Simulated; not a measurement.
# Cl6K2Nb, a composed functional: a self-consistent calculation at fixed positions

Program: an electronic-structure code (development build), plane waves with its own PAW datasets. The cell is a known structure type with other elements put in, at an estimated volume. It was generated, and needn't be a real material.

## Input

Lengths are in Å, energies in eV and positions fractional. Keys for the starting density, mixing and convergence are left out.

```yaml
crystal:
  lattice:
    - [0.0, 4.98158835, 4.98158835]
    - [4.98158835, 0.0, 4.98158835]
    - [4.98158835, 4.98158835, 0.0]
  atoms:
    - { symbol: Cl, position: [0.76, 0.24, 0.24] }
    - { symbol: Cl, position: [0.24, 0.76, 0.24] }
    - { symbol: Cl, position: [0.24, 0.76, 0.76] }
    - { symbol: Cl, position: [0.76, 0.24, 0.76] }
    - { symbol: Cl, position: [0.24, 0.24, 0.76] }
    - { symbol: Cl, position: [0.76, 0.76, 0.24] }
    - { symbol: K, position: [0.25, 0.25, 0.25] }
    - { symbol: K, position: [0.75, 0.75, 0.75] }
    - { symbol: Nb, position: [0.0, 0.0, 0.0] }
kpoints:
  mp_grid: { grid: [3, 3, 3], shift: [0.0, 0.0, 0.0] }
magnetization:
  spin_polarized: false
scf:
  occupations: { method: fermi_dirac }
  lower_state_search: "off"
hamiltonian:
  pseudopotentials: { kind: paw }
  xc: { exchange: { b88: 0.55, rpbe: 0.45 }, correlation: pbe }
basis:
  ecutwfc: 420
```

## Result

- Free energy: -14161.9114 eV per cell, -1573.5457 eV per atom (its zero depends on the PAW datasets)
- Energy extrapolated to zero smearing: -14161.8043 eV per cell
- Valence electrons: 73
- k-points at the start of the run: 4
- Spin: not polarised

Electrons near each atom are the smooth valence density's integral over a sphere (radii in Å: Cl 1.28, K 1.40, Nb 1.40). The spheres may overlap, only waves up to 11 Å⁻¹ are summed, and the values aren't ionic charges.

| Atom | Electrons |
|---|---|
| Cl 1 | 6.27 |
| Cl 2 | 6.27 |
| Cl 3 | 6.27 |
| Cl 4 | 6.27 |
| Cl 5 | 6.27 |
| Cl 6 | 6.27 |
| K 7 | 7.78 |
| K 8 | 7.78 |
| Nb 9 | 11.39 |

Long-wave Fourier components of the smooth valence density, as its integral over the cell times exp(-iG·r), in electrons:

| h k l | d, Å | Re | Im |
|---|---|---|---|
| 0 0 1 | 5.752 | 12.7 | 0.00 |
| 0 1 0 | 5.752 | 12.7 | 0.00 |
| 1 0 0 | 5.752 | 12.7 | 0.00 |
| 1 1 1 | 5.752 | 12.7 | 0.00 |
| 0 1 1 | 4.982 | 7.12 | 0.00 |
| 1 0 1 | 4.982 | 7.12 | 0.00 |
| 1 1 0 | 4.982 | 7.12 | 0.00 |
| 0 1 -1 | 3.522 | 10.7 | 0.00 |
| 1 0 -1 | 3.522 | 10.7 | 0.00 |
| 1 1 2 | 3.522 | 10.7 | 0.00 |
| 1 2 1 | 3.522 | 10.7 | 0.00 |
| 1 -1 0 | 3.522 | 10.7 | 0.00 |
| 2 1 1 | 3.522 | 10.7 | 0.00 |
| 0 1 2 | 3.004 | 6.22 | 0.00 |

This state isn't known to be the ground state.
